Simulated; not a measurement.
# Cu2F4, r2SCAN +U: a self-consistent calculation at fixed positions

Program: an electronic-structure code (development build), plane waves with its own PAW datasets. The cell is a known structure type with other elements put in, at an estimated volume. It was generated, and needn't be a real material.

## Input

Lengths are in Å, energies in eV and positions fractional. Keys for the starting density, mixing and convergence are left out.

```yaml
crystal:
  lattice:
    - [4.80698717, 0.0, 0.0]
    - [0.0, 4.80698717, 0.0]
    - [0.0, 0.0, 3.15988108]
  atoms:
    - { symbol: Cu, position: [0.0, 0.0, 0.0], spin: 1.0 }
    - { symbol: Cu, position: [0.5, 0.5, 0.5], spin: -1.0 }
    - { symbol: F, position: [0.304, 0.304, 0.0] }
    - { symbol: F, position: [0.696, 0.696, 0.0] }
    - { symbol: F, position: [0.804, 0.196, 0.5] }
    - { symbol: F, position: [0.196, 0.804, 0.5] }
kpoints:
  mp_grid: { grid: [4, 4, 6], shift: [0.0, 0.0, 0.5] }
magnetization:
  spin_polarized: true
scf:
  occupations: { method: fermi_dirac, width: 0.0885 }
hamiltonian:
  pseudopotentials: { kind: paw }
  xc: r2scan
  hubbard:
    projectors: all-electron-ortho-atomic
    sites: [{ species: Cu, l: d, u_eff: 2.25 }]
basis:
  ecutwfc: 500
```

## Result

- Free energy: -16499.7085 eV per cell, -2749.9514 eV per atom (its zero depends on the PAW datasets)
- Energy extrapolated to zero smearing: -16499.7085 eV per cell
- Valence electrons: 66
- k-points at the start of the run: 48 (the crystal's symmetry wasn't imposed)
- Spin: collinear
- Total spin moment of the cell: about 0.0 μB

Electrons near each atom are the smooth valence density's integral over a sphere (radii in Å: Cu 1.40, F 0.96). The spheres may overlap, only waves up to 11 Å⁻¹ are summed, and the values aren't ionic charges. The spin moments are the program's own, from other spheres that don't overlap.

| Atom | Electrons | Spin moment, μB |
|---|---|---|
| Cu 1 | 18.32 | 0.82 |
| Cu 2 | 18.32 | -0.82 |
| F 3 | 6.75 | 0.03 |
| F 4 | 6.75 | 0.03 |
| F 5 | 6.75 | -0.03 |
| F 6 | 6.75 | -0.03 |

Long-wave Fourier components of the smooth valence density, as its integral over the cell times exp(-iG·r), in electrons:

| h k l | d, Å | Re | Im |
|---|---|---|---|
| 1 1 0 | 3.399 | 32.6 | 0.00 |
| 1 -1 0 | 3.399 | 32.6 | 0.00 |
| 0 1 1 | 2.640 | 20.3 | 0.00 |
| 0 1 -1 | 2.640 | 20.3 | 0.00 |
| 1 0 1 | 2.640 | 20.3 | 0.00 |
| 1 0 -1 | 2.640 | 20.3 | 0.00 |
| 0 2 0 | 2.404 | 11.0 | 0.00 |
| 2 0 0 | 2.404 | 11.0 | 0.00 |
| 1 1 1 | 2.314 | -16.3 | 0.00 |
| 1 1 -1 | 2.314 | -16.3 | 0.00 |
| 1 -1 1 | 2.314 | 16.3 | 0.00 |
| 1 -1 -1 | 2.314 | 16.3 | 0.00 |
| 1 2 0 | 2.150 | 10.3 | 0.00 |
| 1 -2 0 | 2.150 | -10.3 | 0.00 |

This state isn't known to be the ground state.
